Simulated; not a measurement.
# Nb2Sb6, r2SCAN: a self-consistent calculation at fixed positions

Program: an electronic-structure code (development build), plane waves with its own PAW datasets. The cell is a known structure type with other elements put in, at an estimated volume. It was generated, and needn't be a real material.

## Input

Lengths are in Å, energies in eV and positions fractional. Keys for the starting density, mixing and convergence are left out.

```yaml
crystal:
  lattice:
    - [3.23325257, 5.60015189, 0.0]
    - [-3.23325257, 5.60015189, 0.0]
    - [0.0, -3.73343425, 5.94168199]
  atoms:
    - { symbol: Nb, position: [0.1667, 0.1667, 0.5001] }
    - { symbol: Nb, position: [0.8333, 0.8333, 0.4999] }
    - { symbol: Sb, position: [0.422, 0.0785, 0.2415] }
    - { symbol: Sb, position: [0.741, 0.422, 0.2415] }
    - { symbol: Sb, position: [0.0785, 0.741, 0.2415] }
    - { symbol: Sb, position: [0.578, 0.9215, 0.7585] }
    - { symbol: Sb, position: [0.259, 0.578, 0.7585] }
    - { symbol: Sb, position: [0.9215, 0.259, 0.7585] }
kpoints:
  mp_grid: { grid: [4, 4, 3], shift: [0.0, 0.0, 0.0] }
magnetization:
  spin_polarized: false
scf:
  occupations: { method: fermi_dirac }
  lower_state_search: "off"
hamiltonian:
  pseudopotentials: { kind: paw }
  xc: r2scan
basis:
  ecutwfc: 500
```

## Result

- Free energy: -48118.6803 eV per cell, -6014.8350 eV per atom (its zero depends on the PAW datasets)
- Energy extrapolated to zero smearing: -48118.5723 eV per cell
- Valence electrons: 116
- k-points at the start of the run: 26
- Spin: not polarised

Electrons near each atom are the smooth valence density's integral over a sphere (radii in Å: Nb 1.40, Sb 1.40). The spheres may overlap, only waves up to 11 Å⁻¹ are summed, and the values aren't ionic charges.

| Atom | Electrons |
|---|---|
| Nb 1 | 11.67 |
| Nb 2 | 11.67 |
| Sb 3 | 13.14 |
| Sb 4 | 13.14 |
| Sb 5 | 13.14 |
| Sb 6 | 13.14 |
| Sb 7 | 13.14 |
| Sb 8 | 13.14 |

Long-wave Fourier components of the smooth valence density, as its integral over the cell times exp(-iG·r), in electrons:

| h k l | d, Å | Re | Im |
|---|---|---|---|
| 0 0 1 | 5.942 | -17.5 | 0.00 |
| 1 0 0 | 5.343 | 8.96 | 0.00 |
| 0 1 0 | 5.343 | 8.96 | 0.00 |
| 1 1 -1 | 5.343 | 8.96 | 0.00 |
| 1 0 -1 | 4.742 | -11.2 | 0.00 |
| 0 1 -1 | 4.742 | -11.2 | 0.00 |
| 1 1 0 | 4.742 | -11.2 | 0.00 |
| 0 1 1 | 3.487 | -6.89 | 0.00 |
| 1 0 1 | 3.487 | -6.89 | 0.00 |
| 1 1 -2 | 3.487 | -6.89 | 0.00 |
| 1 -1 0 | 3.233 | -13.3 | 0.00 |
| 2 1 -1 | 3.233 | -13.3 | 0.00 |
| 1 2 -1 | 3.233 | -13.3 | 0.00 |
| 0 1 -2 | 3.007 | 7.80 | 0.00 |

This state isn't known to be the ground state.
